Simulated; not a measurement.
# ZrRh2Sn2, PBE: a self-consistent calculation at fixed positions

Program: an electronic-structure code (development build), plane waves with its own PAW datasets. The cell is a known structure type with other elements put in, then strained and with its atoms displaced. It was generated, and needn't be a real material.

## Input

Lengths are in Å, energies in eV and positions fractional. Keys for the starting density, mixing and convergence are left out.

```yaml
crystal:
  lattice:
    - [-0.006851, 4.244421, -0.029928]
    - [4.268164, -0.006851, -0.016656]
    - [2.151437, 2.156124, -5.303619]
  atoms:
    - { symbol: Zr, position: [0.984781, 0.006769, 0.013965] }
    - { symbol: Rh, position: [0.729685, 0.256898, 0.512984] }
    - { symbol: Rh, position: [0.229759, 0.729843, 0.503989] }
    - { symbol: Sn, position: [0.349934, 0.378245, 0.251306] }
    - { symbol: Sn, position: [0.615447, 0.641628, 0.761909] }
kpoints:
  mp_grid: { grid: [5, 5, 4], shift: [0.5, 0.5, 0.5] }
magnetization:
  spin_polarized: false
scf:
  occupations: { method: fermi_dirac }
  lower_state_search: "off"
hamiltonian:
  pseudopotentials: { kind: paw }
  xc: pbe
basis:
  ecutwfc: 420
```

## Result

- Free energy: -29039.0647 eV per cell, -5807.8129 eV per atom (its zero depends on the PAW datasets)
- Energy extrapolated to zero smearing: -29039.0076 eV per cell
- Valence electrons: 74
- k-points at the start of the run: 50
- Spin: not polarised

Electrons near each atom are the smooth valence density's integral over a sphere (radii in Å: Zr 1.40, Rh 1.40, Sn 1.40). The spheres may overlap, only waves up to 11 Å⁻¹ are summed, and the values aren't ionic charges.

| Atom | Electrons |
|---|---|
| Zr 1 | 9.74 |
| Rh 2 | 16.51 |
| Rh 3 | 16.51 |
| Sn 4 | 12.77 |
| Sn 5 | 12.77 |

Long-wave Fourier components of the smooth valence density, as its integral over the cell times exp(-iG·r), in electrons:

| h k l | d, Å | Re | Im |
|---|---|---|---|
| 0 0 1 | 5.280 | -19.1 | 0.71 |
| 0 1 1 | 3.968 | -4.54 | 0.54 |
| 1 0 1 | 3.957 | -8.28 | -1.02 |
| 0 1 0 | 3.946 | -8.03 | 0.42 |
| 1 0 0 | 3.919 | -5.70 | -0.73 |
| 1 -1 0 | 3.014 | 0.47 | 1.76 |
| 1 1 1 | 3.005 | 0.76 | -2.62 |
| 1 0 2 | 2.728 | 15.5 | -0.16 |
| 0 1 2 | 2.726 | 11.5 | -2.30 |
| 0 1 -1 | 2.705 | 16.8 | 0.11 |
| 1 0 -1 | 2.691 | 16.0 | 2.61 |
| 0 0 2 | 2.640 | 9.31 | -1.69 |
| 1 1 2 | 2.629 | 25.8 | 0.50 |
| 1 -1 1 | 2.623 | 24.3 | 0.92 |

This state isn't known to be the ground state.
